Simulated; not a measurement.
# Fe8Ho4, PBE: a self-consistent calculation at fixed positions

Program: an electronic-structure code (development build), plane waves with its own PAW datasets. The cell matches entry 1541031 of the Crystallography Open Database, at 0.979 times its volume per atom.

## Input

Lengths are in Å, energies in eV and positions fractional. Keys for the starting density, mixing and convergence are left out.

```yaml
crystal:
  lattice:
    - [0.0, 3.6402794, 3.6402794]
    - [7.28055881, 0.0, 7.28055881]
    - [3.6402794, 3.6402794, 0.0]
  atoms:
    - { symbol: Fe, position: [0.625, 0.3125, 0.625], spin: 4.0 }
    - { symbol: Fe, position: [0.625, 0.8125, 0.625], spin: 4.0 }
    - { symbol: Fe, position: [0.125, 0.3125, 0.625], spin: 4.0 }
    - { symbol: Fe, position: [0.125, 0.8125, 0.625], spin: 4.0 }
    - { symbol: Fe, position: [0.625, 0.3125, 0.125], spin: 4.0 }
    - { symbol: Fe, position: [0.625, 0.8125, 0.125], spin: 4.0 }
    - { symbol: Fe, position: [0.625, 0.0625, 0.625], spin: 4.0 }
    - { symbol: Fe, position: [0.625, 0.5625, 0.625], spin: 4.0 }
    - { symbol: Ho, position: [0.0, 0.0, 0.0], spin: 4.0 }
    - { symbol: Ho, position: [0.0, 0.5, 0.0], spin: 4.0 }
    - { symbol: Ho, position: [0.25, 0.125, 0.25], spin: 4.0 }
    - { symbol: Ho, position: [0.25, 0.625, 0.25], spin: 4.0 }
kpoints:
  mp_grid: { grid: [4, 2, 4], shift: [0.0, 0.0, 0.0] }
magnetization:
  spin_polarized: true
scf:
  occupations: { method: fermi_dirac }
hamiltonian:
  pseudopotentials: { kind: paw }
  xc: pbe
basis:
  ecutwfc: 420
```

## Result

- Free energy: -81121.3314 eV per cell, -6760.1109 eV per atom (its zero depends on the PAW datasets)
- Energy extrapolated to zero smearing: -81121.0227 eV per cell
- Valence electrons: 212
- k-points at the start of the run: 20 (the crystal's symmetry wasn't imposed)
- Spin: collinear

Electrons near each atom are the smooth valence density's integral over a sphere (radii in Å: Fe 1.40, Ho 1.40). The spheres may overlap, only waves up to 11 Å⁻¹ are summed, and the values aren't ionic charges. The spin moments are the program's own, from other spheres that don't overlap.

| Atom | Electrons | Spin moment, μB |
|---|---|---|
| Fe 1 | 15.73 | 2.08 |
| Fe 2 | 15.73 | 2.09 |
| Fe 3 | 15.73 | 2.09 |
| Fe 4 | 15.73 | 2.08 |
| Fe 5 | 15.73 | 2.09 |
| Fe 6 | 15.73 | 2.09 |
| Fe 7 | 15.73 | 2.08 |
| Fe 8 | 15.73 | 2.08 |
| Ho 9 | 19.06 | 3.53 |
| Ho 10 | 19.06 | 3.53 |
| Ho 11 | 19.06 | 3.53 |
| Ho 12 | 19.06 | 3.53 |

Long-wave Fourier components of the smooth valence density, as its integral over the cell times exp(-iG·r), in electrons:

| h k l | d, Å | Re | Im |
|---|---|---|---|
| 0 2 0 | 4.203 | -5.14 | 5.14 |
| 1 2 1 | 4.203 | -5.14 | -5.14 |
| 0 0 1 | 4.203 | -5.14 | 5.14 |
| 1 0 0 | 4.203 | -5.14 | 5.14 |
| 1 4 1 | 2.574 | 47.9 | -0.01 |
| 0 2 -1 | 2.574 | 47.9 | 0.00 |
| 1 -2 0 | 2.574 | 47.9 | 0.01 |
| 1 2 2 | 2.574 | 47.9 | 0.00 |
| 2 2 1 | 2.574 | 47.9 | 0.00 |
| 1 0 -1 | 2.574 | 47.9 | 0.00 |
| 0 4 1 | 2.195 | 46.4 | 46.4 |
| 1 4 0 | 2.195 | 46.4 | 46.4 |
| 1 4 2 | 2.195 | 46.4 | -46.4 |
| 2 4 1 | 2.195 | 46.4 | -46.4 |

A later search on this cell and these settings reached a state 1.2 meV per atom lower, so the state above isn't the ground state. An open f shell has many self-consistent states, and a run often ends in a higher one.
